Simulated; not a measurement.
# AuLi, PBE: a self-consistent calculation at fixed positions

Program: an electronic-structure code (development build), plane waves with its own PAW datasets. The cell is a known structure type with other elements put in, then strained and with its atoms displaced. It was generated, and needn't be a real material.

## Input

Lengths are in Å, energies in eV and positions fractional. Keys for the starting density, mixing and convergence are left out.

```yaml
crystal:
  lattice:
    - [3.155161, -0.009026, 0.003754]
    - [-0.009026, 3.223315, -0.002506]
    - [0.003754, -0.002506, 3.223629]
  atoms:
    - { symbol: Au, position: [0.444276, 0.5045, 0.431006] }
    - { symbol: Li, position: [0.001767, 0.032769, 0.930979] }
kpoints:
  mp_grid: { grid: [6, 6, 6], shift: [0.0, 0.5, 0.0] }
magnetization:
  spin_polarized: false
scf:
  occupations: { method: cold, width: 0.0266 }
  lower_state_search: "off"
hamiltonian:
  pseudopotentials: { kind: paw }
  xc: pbe
basis:
  ecutwfc: 420
```

## Result

- Free energy: -13355.0276 eV per cell, -6677.5138 eV per atom (its zero depends on the PAW datasets)
- Energy extrapolated to zero smearing: -13355.0276 eV per cell
- Valence electrons: 22
- k-points at the start of the run: 108
- Spin: not polarised

Electrons near each atom are the smooth valence density's integral over a sphere (radii in Å: Au 1.40, Li 1.40). The spheres may overlap, only waves up to 11 Å⁻¹ are summed, and the values aren't ionic charges.

| Atom | Electrons |
|---|---|
| Au 1 | 17.77 |
| Li 2 | 2.88 |

Long-wave Fourier components of the smooth valence density, as its integral over the cell times exp(-iG·r), in electrons:

| h k l | d, Å | Re | Im |
|---|---|---|---|
| 0 0 1 | 3.224 | -9.55 | -4.42 |
| 0 1 0 | 3.223 | -10.6 | -0.06 |
| 1 0 0 | 3.155 | -9.57 | -4.24 |
| 0 1 -1 | 2.281 | 8.98 | -4.78 |
| 0 1 1 | 2.278 | 9.45 | 3.75 |
| 1 -1 0 | 2.261 | 9.47 | 3.45 |
| 1 0 1 | 2.257 | 7.46 | 6.64 |
| 1 0 -1 | 2.252 | 9.86 | -1.38 |
| 1 1 0 | 2.248 | 9.55 | 2.33 |
| 1 -1 1 | 1.854 | -3.07 | -3.62 |
| 1 -1 -1 | 1.849 | -4.72 | 0.00 |
| 1 1 1 | 1.845 | -3.04 | -3.87 |
| 1 1 -1 | 1.844 | -4.91 | -0.18 |
| 0 0 2 | 1.612 | 3.79 | 4.46 |

This state isn't known to be the ground state.
